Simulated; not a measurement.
# Y4Be2S2, a composed functional: a self-consistent calculation at fixed positions

Program: an electronic-structure code (development build), plane waves with its own PAW datasets. The cell is disordered. It was generated, and needn't be a real material.

## Input

Lengths are in Å, energies in eV and positions fractional. Keys for the starting density, mixing and convergence are left out.

```yaml
crystal:
  lattice:
    - [5.276028, 0.969485, -0.909051]
    - [0.794603, 4.952238, 0.662119]
    - [-0.682658, -0.706189, 6.284145]
  atoms:
    - { symbol: "Y", position: [0.26509, 0.348253, 0.345348] }
    - { symbol: "Y", position: [0.410031, 0.914215, 0.754153] }
    - { symbol: "Y", position: [0.866014, 0.014449, 0.367952] }
    - { symbol: "Y", position: [0.845605, 0.316225, 0.79819] }
    - { symbol: Be, position: [0.356438, 0.430645, 0.837196] }
    - { symbol: Be, position: [0.592857, 0.638038, 0.378189] }
    - { symbol: S, position: [0.002451, 0.76562, 0.815097] }
    - { symbol: S, position: [0.760326, 0.624224, 0.119134] }
kpoints:
  mp_grid: { grid: [4, 4, 3], shift: [0.5, 0.5, 0.5] }
magnetization:
  spin_polarized: false
scf:
  occupations: { method: gaussian, width: 0.0126 }
  lower_state_search: "off"
hamiltonian:
  pseudopotentials: { kind: paw }
  xc: { exchange: { rpbe: 0.69, slater: 0.31 }, correlation: pbe }
basis:
  ecutwfc: 420
```

## Result

- Free energy: -17193.9899 eV per cell, -2149.2487 eV per atom (its zero depends on the PAW datasets)
- Energy extrapolated to zero smearing: -17193.9896 eV per cell
- Valence electrons: 60
- k-points at the start of the run: 24
- Spin: not polarised

Electrons near each atom are the smooth valence density's integral over a sphere (radii in Å: Y 1.40, Be 1.31, S 1.32). The spheres may overlap, only waves up to 11 Å⁻¹ are summed, and the values aren't ionic charges.

| Atom | Electrons |
|---|---|
| Y 1 | 9.02 |
| Y 2 | 9.16 |
| Y 3 | 9.05 |
| Y 4 | 9.16 |
| Be 5 | 2.00 |
| Be 6 | 1.92 |
| S 7 | 5.52 |
| S 8 | 5.59 |

Long-wave Fourier components of the smooth valence density, as its integral over the cell times exp(-iG·r), in electrons:

| h k l | d, Å | Re | Im |
|---|---|---|---|
| 0 0 1 | 6.058 | -2.98 | 4.99 |
| 1 0 0 | 4.936 | 5.01 | 4.35 |
| 0 1 0 | 4.794 | 2.22 | -2.60 |
| 1 0 -1 | 4.568 | 0.10 | 6.07 |
| 1 1 0 | 4.168 | -1.74 | -1.76 |
| 0 1 1 | 3.958 | -8.02 | 7.75 |
| 1 1 -1 | 3.743 | -13.2 | -9.61 |
| 0 1 -1 | 3.587 | -1.45 | 1.20 |
| 1 0 1 | 3.358 | 0.04 | 1.79 |
| 1 1 1 | 3.191 | 9.42 | -2.90 |
| 0 0 2 | 3.029 | -13.9 | 13.9 |
| 1 0 -2 | 3.025 | -1.20 | -4.08 |
| 1 -1 -1 | 2.994 | -10.5 | 10.4 |
| 1 -1 0 | 2.994 | 0.30 | 3.33 |

This state isn't known to be the ground state.
